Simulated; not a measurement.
# InN4Dy3TlCdO6, a composed functional: a self-consistent calculation at fixed positions

Program: an electronic-structure code (development build), plane waves with its own PAW datasets. The cell is a stack of two films. It was generated, and needn't be a real material.

## Input

Lengths are in Å, energies in eV and positions fractional. Keys for the starting density, mixing and convergence are left out.

```yaml
crystal:
  lattice:
    - [5.091684, 0.0319, 0.041675]
    - [0.0319, 5.127659, 0.015736]
    - [0.087389, 0.032998, 10.854959]
  atoms:
    - { symbol: In, position: [0.427134, 0.324174, 0.292926] }
    - { symbol: "N", position: [0.95476, 0.808015, 0.11422] }
    - { symbol: Dy, position: [0.452401, 0.818957, 0.115082] }
    - { symbol: Dy, position: [0.961471, 0.801036, 0.308025] }
    - { symbol: Dy, position: [0.924385, 0.297303, 0.106067] }
    - { symbol: Tl, position: [0.254369, 0.801892, 0.768496] }
    - { symbol: Cd, position: [0.747273, 0.28387, 0.488848] }
    - { symbol: "N", position: [0.762748, 0.80125, 0.493031] }
    - { symbol: "N", position: [0.750462, 0.29609, 0.78084] }
    - { symbol: "N", position: [0.251574, 0.263519, 0.492145] }
    - { symbol: O, position: [0.755128, 0.782661, 0.901672] }
    - { symbol: O, position: [0.756413, 0.807626, 0.646324] }
    - { symbol: O, position: [0.489694, 0.303605, 0.762689] }
    - { symbol: O, position: [0.01331, 0.278118, 0.782733] }
    - { symbol: O, position: [0.257197, 0.032364, 0.496264] }
    - { symbol: O, position: [0.245902, 0.54158, 0.490339] }
kpoints:
  mp_grid: { grid: [4, 4, 2], shift: [0.0, 0.0, 0.0] }
magnetization:
  spin_polarized: false
scf:
  occupations: { method: fermi_dirac, width: 0.041 }
  lower_state_search: "off"
hamiltonian:
  pseudopotentials: { kind: paw }
  xc:
    exchange: { pbe: { weight: 1.0, kappa: 1.211, mu: 0.1469 } }
    correlation: { pbe: { weight: 1.0, beta: 0.0824 } }
basis:
  ecutwfc: 420
```

## Result

- Free energy: -61424.2318 eV per cell, -3839.0145 eV per atom (its zero depends on the PAW datasets)
- Energy extrapolated to zero smearing: -61423.8800 eV per cell
- Valence electrons: 162
- k-points at the start of the run: 20
- Spin: not polarised

Electrons near each atom are the smooth valence density's integral over a sphere (radii in Å: In 1.40, N 1.02, Dy 1.40, Tl 1.40, Cd 1.40, O 0.95). The spheres may overlap, only waves up to 11 Å⁻¹ are summed, and the values aren't ionic charges.

| Atom | Electrons |
|---|---|
| In 1 | 11.59 |
| N 2 | 4.69 |
| Dy 3 | 17.86 |
| Dy 4 | 18.14 |
| Dy 5 | 17.83 |
| Tl 6 | 11.09 |
| Cd 7 | 18.62 |
| N 8 | 4.51 |
| N 9 | 5.30 |
| N 10 | 5.85 |
| O 11 | 5.30 |
| O 12 | 5.37 |
| O 13 | 5.62 |
| O 14 | 5.63 |
| O 15 | 6.01 |
| O 16 | 5.56 |

Long-wave Fourier components of the smooth valence density, as its integral over the cell times exp(-iG·r), in electrons:

| h k l | d, Å | Re | Im |
|---|---|---|---|
| 0 0 1 | 10.854 | -12.4 | -23.1 |
| 0 0 2 | 5.427 | -2.79 | -9.62 |
| 0 1 0 | 5.127 | 4.11 | -0.52 |
| 1 0 0 | 5.091 | 9.87 | 14.2 |
| 0 1 1 | 4.647 | 8.65 | 13.9 |
| 1 0 1 | 4.638 | 1.80 | -9.86 |
| 0 1 -1 | 4.625 | -0.70 | 16.0 |
| 1 0 -1 | 4.581 | -0.78 | 4.80 |
| 1 0 2 | 3.743 | 0.92 | 17.2 |
| 0 1 2 | 3.738 | 0.53 | -18.3 |
| 0 1 -2 | 3.716 | -3.84 | -9.91 |
| 1 0 -2 | 3.683 | -3.52 | 9.80 |
| 1 1 0 | 3.635 | 11.6 | -2.99 |
| 0 0 3 | 3.618 | -34.4 | -33.3 |

This state isn't known to be the ground state.
